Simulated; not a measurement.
# Mg2Cu4Ge2Se8, r2SCAN: a self-consistent calculation at fixed positions

Program: an electronic-structure code (development build), plane waves with its own PAW datasets. The cell is a known structure type with other elements put in, at an estimated volume. It was generated, and needn't be a real material.

## Input

Lengths are in Å, energies in eV and positions fractional. Keys for the starting density, mixing and convergence are left out.

```yaml
crystal:
  lattice:
    - [7.865204, 0.0, 0.0]
    - [0.0, 6.708799, 0.0]
    - [0.0, 0.0, 6.410172]
  atoms:
    - { symbol: Mg, position: [0.0, 0.6609, 0.4996] }
    - { symbol: Mg, position: [0.5, 0.3391, 0.9996] }
    - { symbol: Cu, position: [0.25186, 0.17587, 0.49469] }
    - { symbol: Cu, position: [0.24814, 0.82413, 0.99469] }
    - { symbol: Cu, position: [0.74814, 0.17587, 0.49469] }
    - { symbol: Cu, position: [0.75186, 0.82413, 0.99469] }
    - { symbol: Ge, position: [0.0, 0.32461, 0.0008] }
    - { symbol: Ge, position: [0.5, 0.67539, 0.5008] }
    - { symbol: Se, position: [0.2345, 0.1606, 0.1266] }
    - { symbol: Se, position: [0.2655, 0.8394, 0.6266] }
    - { symbol: Se, position: [0.7655, 0.1606, 0.1266] }
    - { symbol: Se, position: [0.7345, 0.8394, 0.6266] }
    - { symbol: Se, position: [0.0, 0.3117, 0.6455] }
    - { symbol: Se, position: [0.5, 0.6883, 0.1455] }
    - { symbol: Se, position: [0.0, 0.6487, 0.1116] }
    - { symbol: Se, position: [0.5, 0.3513, 0.6116] }
kpoints:
  mp_grid: { grid: [3, 3, 3], shift: [0.5, 0.0, 0.0] }
magnetization:
  spin_polarized: false
scf:
  occupations: { method: cold, width: 0.1375 }
  lower_state_search: "off"
hamiltonian:
  pseudopotentials: { kind: paw }
  xc: r2scan
basis:
  ecutwfc: 500
```

## Result

- Free energy: -82817.1960 eV per cell, -5176.0747 eV per atom (its zero depends on the PAW datasets)
- Energy extrapolated to zero smearing: -82817.1960 eV per cell
- Valence electrons: 252
- k-points at the start of the run: 8
- Spin: not polarised

Electrons near each atom are the smooth valence density's integral over a sphere (radii in Å: Mg 1.40, Cu 1.40, Ge 1.40, Se 1.40). The spheres may overlap, only waves up to 11 Å⁻¹ are summed, and the values aren't ionic charges.

| Atom | Electrons |
|---|---|
| Mg 1 | 9.09 |
| Mg 2 | 9.09 |
| Cu 3 | 18.69 |
| Cu 4 | 18.69 |
| Cu 5 | 18.69 |
| Cu 6 | 18.69 |
| Ge 7 | 13.37 |
| Ge 8 | 13.37 |
| Se 9 | 15.29 |
| Se 10 | 15.29 |
| Se 11 | 15.29 |
| Se 12 | 15.29 |
| Se 13 | 15.31 |
| Se 14 | 15.31 |
| Se 15 | 15.32 |
| Se 16 | 15.32 |

Long-wave Fourier components of the smooth valence density, as its integral over the cell times exp(-iG·r), in electrons:

| h k l | d, Å | Re | Im |
|---|---|---|---|
| 0 1 0 | 6.709 | 13.8 | 0.00 |
| 1 1 0 | 5.104 | 0.00 | -14.0 |
| 1 -1 0 | 5.104 | 0.00 | 14.0 |
| 1 0 1 | 4.969 | 15.5 | 0.08 |
| 1 0 -1 | 4.969 | 15.5 | -0.08 |
| 0 1 1 | 4.635 | -0.86 | 25.3 |
| 0 1 -1 | 4.635 | 0.86 | 25.3 |
| 1 1 1 | 3.993 | -4.99 | 0.29 |
| 1 1 -1 | 3.993 | -4.99 | -0.29 |
| 1 -1 1 | 3.993 | -4.99 | 0.29 |
| 1 -1 -1 | 3.993 | -4.99 | -0.29 |
| 2 0 0 | 3.933 | -26.3 | 0.00 |
| 2 1 0 | 3.393 | -92.1 | 0.00 |
| 2 -1 0 | 3.393 | -92.1 | 0.00 |

This state isn't known to be the ground state.
